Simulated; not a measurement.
# Te4AgZnAl, HSE06: a self-consistent calculation at fixed positions

Program: an electronic-structure code (development build), plane waves with its own PAW datasets. The cell is a crystal's, with a point defect. It was generated, and needn't be a real material.

## Input

Lengths are in Å, energies in eV and positions fractional. Keys for the starting density, mixing and convergence are left out.

```yaml
crystal:
  lattice:
    - [-0.022032, 6.008646, 0.014652]
    - [6.092944, -0.022032, 0.008927]
    - [3.026389, 2.978426, -6.14831]
  atoms:
    - { symbol: Te, position: [0.41565, 0.370186, 0.759301] }
    - { symbol: Te, position: [0.60788, 0.12465, 0.260187] }
    - { symbol: Te, position: [0.884392, 0.867549, 0.757578] }
    - { symbol: Te, position: [0.129202, 0.623048, 0.247759] }
    - { symbol: Ag, position: [0.001784, 0.025415, 0.003199] }
    - { symbol: Zn, position: [0.76611, 0.249304, 0.509812] }
    - { symbol: Al, position: [0.524053, 0.528488, 0.976188] }
kpoints:
  mp_grid: { grid: [2, 2, 2], shift: [0, 0, 0] }
magnetization:
  spin_polarized: false
scf:
  occupations: { method: fermi_dirac, width: 0.0161 }
hamiltonian:
  pseudopotentials: { kind: paw }
  xc: hse06
basis:
  ecutwfc: 420
```

## Result

The hybrid ran on the mesh above. Its free energy and density were then corrected to a 4×4×3 mesh, by adding the change that a PBE run showed between the two meshes.

- Free energy: -39388.9578 eV per cell, -5626.9940 eV per atom (its zero depends on the PAW datasets)
- Valence electrons: 98
- k-points at the start of the run: 8
- Spin: not polarised

Electrons near each atom are the smooth valence density's integral over a sphere (radii in Å: Te 1.40, Ag 1.40, Zn 1.40, Al 1.40). The spheres may overlap, only waves up to 11 Å⁻¹ are summed, and the values aren't ionic charges.

| Atom | Electrons |
|---|---|
| Te 1 | 14.24 |
| Te 2 | 14.08 |
| Te 3 | 14.20 |
| Te 4 | 14.10 |
| Ag 5 | 18.17 |
| Zn 6 | 11.27 |
| Al 7 | 2.21 |

Long-wave Fourier components of the smooth valence density, as its integral over the cell times exp(-iG·r), in electrons:

| h k l | d, Å | Re | Im |
|---|---|---|---|
| 0 0 1 | 6.160 | 8.98 | 0.62 |
| 0 1 0 | 5.468 | 14.4 | -12.8 |
| 0 1 1 | 5.455 | 14.1 | 8.08 |
| 1 0 0 | 5.411 | 13.1 | 11.3 |
| 1 0 1 | 5.390 | 10.3 | -11.8 |
| 1 -1 0 | 4.294 | 6.13 | -2.11 |
| 1 1 1 | 4.263 | 6.90 | 3.04 |
| 1 -1 -1 | 3.525 | 21.9 | -40.3 |
| 1 -1 1 | 3.520 | 28.7 | 42.2 |
| 1 1 0 | 3.514 | 25.1 | 38.7 |
| 1 1 2 | 3.496 | 18.5 | -46.6 |
| 0 1 -1 | 3.410 | 11.9 | 7.76 |
| 0 1 2 | 3.401 | 13.2 | -10.8 |
| 1 0 -1 | 3.398 | 15.8 | -8.73 |

This state isn't known to be the ground state.
